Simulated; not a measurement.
# ScMn4Al8, PBE: a self-consistent calculation at fixed positions

Program: an electronic-structure code (development build), plane waves with its own PAW datasets. The cell is disordered. It was generated, and needn't be a real material.

## Input

Lengths are in Å, energies in eV and positions fractional. Keys for the starting density, mixing and convergence are left out.

```yaml
crystal:
  lattice:
    - [5.3205, 0.079387, -0.339748]
    - [0.618949, 5.730364, 0.242006]
    - [-1.229859, -0.476347, 6.66906]
  atoms:
    - { symbol: Sc, position: [0.396609, 0.667445, 0.596328] }
    - { symbol: Mn, position: [0.731508, 0.848729, 0.078094] }
    - { symbol: Mn, position: [0.174344, 0.022311, 0.118854] }
    - { symbol: Mn, position: [0.03108, 0.452875, 0.217541] }
    - { symbol: Mn, position: [0.306809, 0.103301, 0.783783] }
    - { symbol: Al, position: [0.012933, 0.117388, 0.434339] }
    - { symbol: Al, position: [0.854724, 0.746237, 0.446222] }
    - { symbol: Al, position: [0.429698, 0.632453, 0.207089] }
    - { symbol: Al, position: [0.900453, 0.918255, 0.777013] }
    - { symbol: Al, position: [0.781397, 0.331226, 0.752043] }
    - { symbol: Al, position: [0.47819, 0.26381, 0.387962] }
    - { symbol: Al, position: [0.614973, 0.282198, 0.071625] }
    - { symbol: Al, position: [0.148679, 0.547606, 0.872317] }
kpoints:
  mp_grid: { grid: [4, 3, 3], shift: [0.0, 0.5, 0.5] }
magnetization:
  spin_polarized: false
scf:
  occupations: { method: fermi_dirac }
  lower_state_search: "off"
hamiltonian:
  pseudopotentials: { kind: paw }
  xc: pbe
basis:
  ecutwfc: 420
```

## Result

- Free energy: -22025.4120 eV per cell, -1694.2625 eV per atom (its zero depends on the PAW datasets)
- Energy extrapolated to zero smearing: -22025.1458 eV per cell
- Valence electrons: 95
- k-points at the start of the run: 19
- Spin: not polarised

Electrons near each atom are the smooth valence density's integral over a sphere (radii in Å: Sc 1.40, Mn 1.40, Al 1.40). The spheres may overlap, only waves up to 11 Å⁻¹ are summed, and the values aren't ionic charges.

| Atom | Electrons |
|---|---|
| Sc 1 | 9.72 |
| Mn 2 | 14.52 |
| Mn 3 | 14.55 |
| Mn 4 | 14.70 |
| Mn 5 | 14.50 |
| Al 6 | 2.36 |
| Al 7 | 2.45 |
| Al 8 | 2.66 |
| Al 9 | 2.58 |
| Al 10 | 2.32 |
| Al 11 | 2.37 |
| Al 12 | 2.50 |
| Al 13 | 2.38 |

Long-wave Fourier components of the smooth valence density, as its integral over the cell times exp(-iG·r), in electrons:

| h k l | d, Å | Re | Im |
|---|---|---|---|
| 0 0 1 | 6.591 | 18.8 | -10.6 |
| 0 1 0 | 5.727 | 12.8 | 3.08 |
| 1 0 0 | 5.139 | 6.73 | -16.1 |
| 1 0 -1 | 4.628 | -0.57 | 22.7 |
| 0 1 -1 | 4.365 | 13.3 | -8.13 |
| 0 1 1 | 4.282 | 19.6 | 7.09 |
| 1 1 0 | 4.055 | -18.8 | -13.5 |
| 1 1 -1 | 3.818 | -16.7 | -9.29 |
| 1 0 1 | 3.650 | 16.3 | -15.7 |
| 1 -1 0 | 3.630 | 8.33 | -0.49 |
| 1 -1 -1 | 3.415 | 0.57 | -9.35 |
| 0 0 2 | 3.296 | -11.3 | -24.6 |
| 1 1 1 | 3.177 | -12.9 | 5.18 |
| 1 0 -2 | 3.138 | -7.60 | 18.1 |

This state isn't known to be the ground state.
